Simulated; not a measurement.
# K2Sb2Al2O7, r2SCAN: a self-consistent calculation at fixed positions

Program: an electronic-structure code (development build), plane waves with its own PAW datasets. The cell is strained, with displaced atoms. It was generated, and needn't be a real material.

## Input

Lengths are in Å, energies in eV and positions fractional. Keys for the starting density, mixing and convergence are left out.

```yaml
crystal:
  lattice:
    - [5.614852, 0.017617, 0.071369]
    - [-2.792169, 4.910829, 0.045134]
    - [0.101937, 0.133293, 8.064193]
  atoms:
    - { symbol: K, position: [0.323384, 0.663286, 0.585152] }
    - { symbol: K, position: [0.651878, 0.34191, 0.404936] }
    - { symbol: Sb, position: [0.34387, 0.67333, 0.145087] }
    - { symbol: Sb, position: [0.662455, 0.335404, 0.849848] }
    - { symbol: Al, position: [0.994807, 0.015645, 0.220572] }
    - { symbol: Al, position: [0.994694, 0.004545, 0.787801] }
    - { symbol: O, position: [0.173005, 0.849274, 0.289484] }
    - { symbol: O, position: [0.14848, 0.337674, 0.301168] }
    - { symbol: O, position: [0.676779, 0.850032, 0.295429] }
    - { symbol: O, position: [0.83201, 0.175754, 0.708873] }
    - { symbol: O, position: [0.3244, 0.161141, 0.700692] }
    - { symbol: O, position: [0.83196, 0.668284, 0.714949] }
    - { symbol: O, position: [0.999552, 0.003748, 0.994027] }
kpoints:
  mp_grid: { grid: [4, 4, 3], shift: [0.5, 0.5, 0.0] }
magnetization:
  spin_polarized: false
scf:
  occupations: { method: fermi_dirac, width: 0.0209 }
  lower_state_search: "off"
hamiltonian:
  pseudopotentials: { kind: paw }
  xc: r2scan
basis:
  ecutwfc: 500
```

## Result

- Free energy: -21155.4118 eV per cell, -1627.3394 eV per atom (its zero depends on the PAW datasets)
- Energy extrapolated to zero smearing: -21155.4118 eV per cell
- Valence electrons: 96
- k-points at the start of the run: 24
- Spin: not polarised

Electrons near each atom are the smooth valence density's integral over a sphere (radii in Å: K 1.40, Sb 1.40, Al 1.40, O 0.95). The spheres may overlap, only waves up to 11 Å⁻¹ are summed, and the values aren't ionic charges.

| Atom | Electrons |
|---|---|
| K 1 | 7.84 |
| K 2 | 7.84 |
| Sb 3 | 13.14 |
| Sb 4 | 13.38 |
| Al 5 | 4.72 |
| Al 6 | 4.86 |
| O 7 | 5.76 |
| O 8 | 5.78 |
| O 9 | 5.82 |
| O 10 | 5.82 |
| O 11 | 5.77 |
| O 12 | 5.82 |
| O 13 | 5.84 |

Long-wave Fourier components of the smooth valence density, as the integral over the cell of the density times exp(-iG·r), in electrons:

| h k l | d, Å | Re | Im |
|---|---|---|---|
| 0 0 1 | 8.059 | -0.09 | 0.16 |
| 0 1 0 | 4.918 | -3.89 | -0.48 |
| 1 0 0 | 4.887 | -4.81 | 0.11 |
| 1 -1 0 | 4.864 | -3.94 | -0.09 |
| 0 1 1 | 4.260 | 21.4 | -0.27 |
| 1 0 1 | 4.252 | -14.4 | 1.67 |
| 1 -1 1 | 4.174 | 21.5 | 0.48 |
| 1 -1 -1 | 4.154 | -15.1 | -0.15 |
| 0 1 -1 | 4.138 | -14.0 | 1.66 |
| 1 0 -1 | 4.110 | 19.9 | 0.35 |
| 0 0 2 | 4.029 | -23.8 | 1.27 |
| 1 0 2 | 3.169 | -20.4 | -1.23 |
| 0 1 2 | 3.168 | 18.5 | 0.36 |
| 1 -1 2 | 3.111 | 19.5 | 2.41 |

This state isn't known to be the ground state.
